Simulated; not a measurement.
# Sn12O24, PBE +U: a self-consistent calculation at fixed positions

Program: an electronic-structure code (development build), plane waves with its own PAW datasets. The cell is a crystal's, with a point defect. It was generated, and needn't be a real material.

## Input

Lengths are in Å, energies in eV and positions fractional. Keys for the starting density, mixing and convergence are left out.

```yaml
crystal:
  lattice:
    - [4.79995905, 4.79995905, 0.0]
    - [-4.79995905, 4.79995905, 0.0]
    - [0.0, 0.0, 9.50391891]
  atoms:
    - { symbol: Sn, position: [0.0, 0.007253167, 0.006167659] }
    - { symbol: Sn, position: [0.0, 0.0, 0.333333333] }
    - { symbol: Sn, position: [0.0, 0.007253167, 0.660499008] }
    - { symbol: Sn, position: [0.5, 0.5, 0.0] }
    - { symbol: Sn, position: [0.5, 0.5, 0.333333333] }
    - { symbol: Sn, position: [0.5, 0.5, 0.666666667] }
    - { symbol: Sn, position: [0.5, 0.0, 0.166666667] }
    - { symbol: Sn, position: [0.5, 0.0, 0.5] }
    - { symbol: Sn, position: [0.5, 0.0, 0.833333333] }
    - { symbol: Sn, position: [0.0, 0.5, 0.166666667] }
    - { symbol: Sn, position: [0.0, 0.5, 0.5] }
    - { symbol: Sn, position: [0.0, 0.488722834, 0.833333333] }
    - { symbol: O, position: [0.304, 0.0, 0.0] }
    - { symbol: O, position: [0.304, 0.0, 0.333333333] }
    - { symbol: O, position: [0.304, 0.0, 0.666666667] }
    - { symbol: O, position: [0.804, 0.5, 0.0] }
    - { symbol: O, position: [0.804, 0.5, 0.333333333] }
    - { symbol: O, position: [0.804, 0.5, 0.666666667] }
    - { symbol: O, position: [0.696, 0.0, 0.0] }
    - { symbol: O, position: [0.696, 0.0, 0.333333333] }
    - { symbol: O, position: [0.696, 0.0, 0.666666667] }
    - { symbol: O, position: [0.196, 0.5, 0.0] }
    - { symbol: O, position: [0.196, 0.5, 0.333333333] }
    - { symbol: O, position: [0.196, 0.5, 0.666666667] }
    - { symbol: O, position: [0.5, 0.696, 0.166666667] }
    - { symbol: O, position: [0.5, 0.696, 0.5] }
    - { symbol: O, position: [0.5, 0.696, 0.833333333] }
    - { symbol: O, position: [0.0, 0.196, 0.166666667] }
    - { symbol: O, position: [0.0, 0.196, 0.5] }
    - { symbol: O, position: [0.0, 0.196, 0.833333333] }
    - { symbol: O, position: [0.5, 0.304, 0.166666667] }
    - { symbol: O, position: [0.5, 0.304, 0.5] }
    - { symbol: O, position: [0.5, 0.304, 0.833333333] }
    - { symbol: O, position: [0.0, 0.804, 0.166666667] }
    - { symbol: O, position: [0.0, 0.804, 0.5] }
    - { symbol: O, position: [0.0, 0.804, 0.833333333], spin: 1.0 }
kpoints:
  mp_grid: { grid: [3, 3, 2], shift: [0.5, 0.5, 0.0] }
magnetization:
  spin_polarized: true
scf:
  occupations: { method: fermi_dirac, width: 0.0152 }
hamiltonian:
  pseudopotentials: { kind: paw }
  xc: pbe
  hubbard:
    projectors: all-electron-ortho-atomic
    sites: [{ species: O, l: p, u_eff: 5.81 }]
basis:
  ecutwfc: 420
total_charge: 1
```

## Result

- Free energy: -85864.4386 eV per cell, -2385.1233 eV per atom (its zero depends on the PAW datasets)
- Energy extrapolated to zero smearing: -85864.4386 eV per cell
- Valence electrons: 311
- k-points at the start of the run: 8
- Spin: collinear

Electrons near each atom are the smooth valence density's integral over a sphere (radii in Å: Sn 1.40, O 0.95). The spheres may overlap, only waves up to 11 Å⁻¹ are summed, and the values aren't ionic charges. The spin moments are the program's own, from other spheres that don't overlap.

| Atom | Electrons | Spin moment, μB |
|---|---|---|
| Sn 1 | 12.59 | 0.00 |
| Sn 2 | 12.56 | 0.00 |
| Sn 3 | 12.59 | 0.00 |
| Sn 4 | 12.56 | 0.00 |
| Sn 5 | 12.56 | 0.00 |
| Sn 6 | 12.56 | 0.00 |
| Sn 7 | 12.56 | 0.00 |
| Sn 8 | 12.56 | 0.00 |
| Sn 9 | 12.57 | 0.00 |
| Sn 10 | 12.56 | 0.00 |
| Sn 11 | 12.56 | 0.00 |
| Sn 12 | 12.60 | 0.00 |
| O 13 | 5.83 | 0.01 |
| O 14 | 5.83 | 0.00 |
| O 15 | 5.83 | 0.01 |
| O 16 | 5.83 | 0.01 |
| O 17 | 5.83 | 0.00 |
| O 18 | 5.83 | 0.01 |
| O 19 | 5.83 | 0.01 |
| O 20 | 5.83 | 0.00 |
| O 21 | 5.83 | 0.01 |
| O 22 | 5.83 | 0.01 |
| O 23 | 5.83 | 0.00 |
| O 24 | 5.83 | 0.01 |
| O 25 | 5.83 | 0.00 |
| O 26 | 5.83 | 0.00 |
| O 27 | 5.83 | 0.00 |
| O 28 | 5.86 | 0.00 |
| O 29 | 5.86 | 0.00 |
| O 30 | 5.85 | 0.00 |
| O 31 | 5.83 | 0.00 |
| O 32 | 5.83 | 0.00 |
| O 33 | 5.83 | 0.00 |
| O 34 | 5.83 | 0.00 |
| O 35 | 5.83 | 0.00 |
| O 36 | 5.53 | 0.83 |

Long-wave Fourier components of the smooth valence density, as its integral over the cell times exp(-iG·r), in electrons:

| h k l | d, Å | Re | Im |
|---|---|---|---|
| 0 0 1 | 9.504 | -0.56 | -0.96 |
| 0 1 0 | 6.788 | -0.12 | -2.14 |
| 1 0 0 | 6.788 | -0.31 | 0.00 |
| 0 1 1 | 5.524 | 0.92 | -1.52 |
| 0 1 -1 | 5.524 | -1.77 | -0.04 |
| 1 0 1 | 5.524 | -0.52 | -0.90 |
| 1 0 -1 | 5.524 | -0.52 | 0.90 |
| 1 1 0 | 4.800 | -0.09 | -1.95 |
| 1 -1 0 | 4.800 | -0.09 | 1.95 |
| 0 0 2 | 4.752 | 0.84 | -1.46 |
| 1 1 1 | 4.285 | 0.83 | -1.36 |
| 1 1 -1 | 4.285 | -1.60 | -0.04 |
| 1 -1 1 | 4.285 | -1.60 | 0.04 |
| 1 -1 -1 | 4.285 | 0.83 | 1.36 |

This state isn't known to be the ground state.
